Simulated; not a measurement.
# V2O4, r2SCAN: a self-consistent calculation at fixed positions

Program: an electronic-structure code (development build), plane waves with its own PAW datasets. The cell is a known structure type with other elements put in, at an estimated volume. It was generated, and needn't be a real material.

## Input

Lengths are in Å, energies in eV and positions fractional. Keys for the starting density, mixing and convergence are left out.

```yaml
crystal:
  lattice:
    - [4.52813152, 0.0, 0.0]
    - [0.0, 4.52813152, 0.0]
    - [0.0, 0.0, 2.97657485]
  atoms:
    - { symbol: V, position: [0.0, 0.0, 0.0], spin: 1.0 }
    - { symbol: V, position: [0.5, 0.5, 0.5], spin: 1.0 }
    - { symbol: O, position: [0.304, 0.304, 0.0] }
    - { symbol: O, position: [0.696, 0.696, 0.0] }
    - { symbol: O, position: [0.804, 0.196, 0.5] }
    - { symbol: O, position: [0.196, 0.804, 0.5] }
kpoints:
  mp_grid: { grid: [4, 4, 6], shift: [0.5, 0.5, 0.0] }
magnetization:
  spin_polarized: true
scf:
  occupations: { method: fermi_dirac }
hamiltonian:
  pseudopotentials: { kind: paw }
  xc: r2scan
basis:
  ecutwfc: 500
```

## Result

- Free energy: -8113.6574 eV per cell, -1352.2762 eV per atom (its zero depends on the PAW datasets)
- Energy extrapolated to zero smearing: -8113.5893 eV per cell
- Valence electrons: 50
- k-points at the start of the run: 12
- Spin: collinear
- Total spin moment of the cell: about 2.0 μB

Electrons near each atom are the smooth valence density's integral over a sphere (radii in Å: V 1.40, O 0.95). The spheres may overlap, only waves up to 11 Å⁻¹ are summed, and the values aren't ionic charges. The spin moments are the program's own, from other spheres that don't overlap.

| Atom | Electrons | Spin moment, μB |
|---|---|---|
| V 1 | 13.11 | 0.92 |
| V 2 | 13.11 | 0.92 |
| O 3 | 5.76 | -0.09 |
| O 4 | 5.76 | -0.09 |
| O 5 | 5.76 | -0.09 |
| O 6 | 5.76 | -0.09 |

Long-wave Fourier components of the smooth valence density, as its integral over the cell times exp(-iG·r), in electrons:

| h k l | d, Å | Re | Im |
|---|---|---|---|
| 1 1 0 | 3.202 | 19.0 | 0.00 |
| 1 -1 0 | 3.202 | 19.0 | 0.00 |
| 0 1 1 | 2.487 | 8.88 | 0.00 |
| 0 1 -1 | 2.487 | 8.88 | 0.00 |
| 1 0 1 | 2.487 | 8.88 | 0.00 |
| 1 0 -1 | 2.487 | 8.88 | 0.00 |
| 0 2 0 | 2.264 | 1.97 | 0.00 |
| 2 0 0 | 2.264 | 1.97 | 0.00 |
| 1 1 1 | 2.180 | -12.0 | 0.00 |
| 1 1 -1 | 2.180 | -12.0 | 0.00 |
| 1 -1 1 | 2.180 | 12.0 | 0.00 |
| 1 -1 -1 | 2.180 | 12.0 | 0.00 |
| 1 2 0 | 2.025 | 7.41 | 0.00 |
| 1 -2 0 | 2.025 | -7.41 | 0.00 |

This state isn't known to be the ground state.
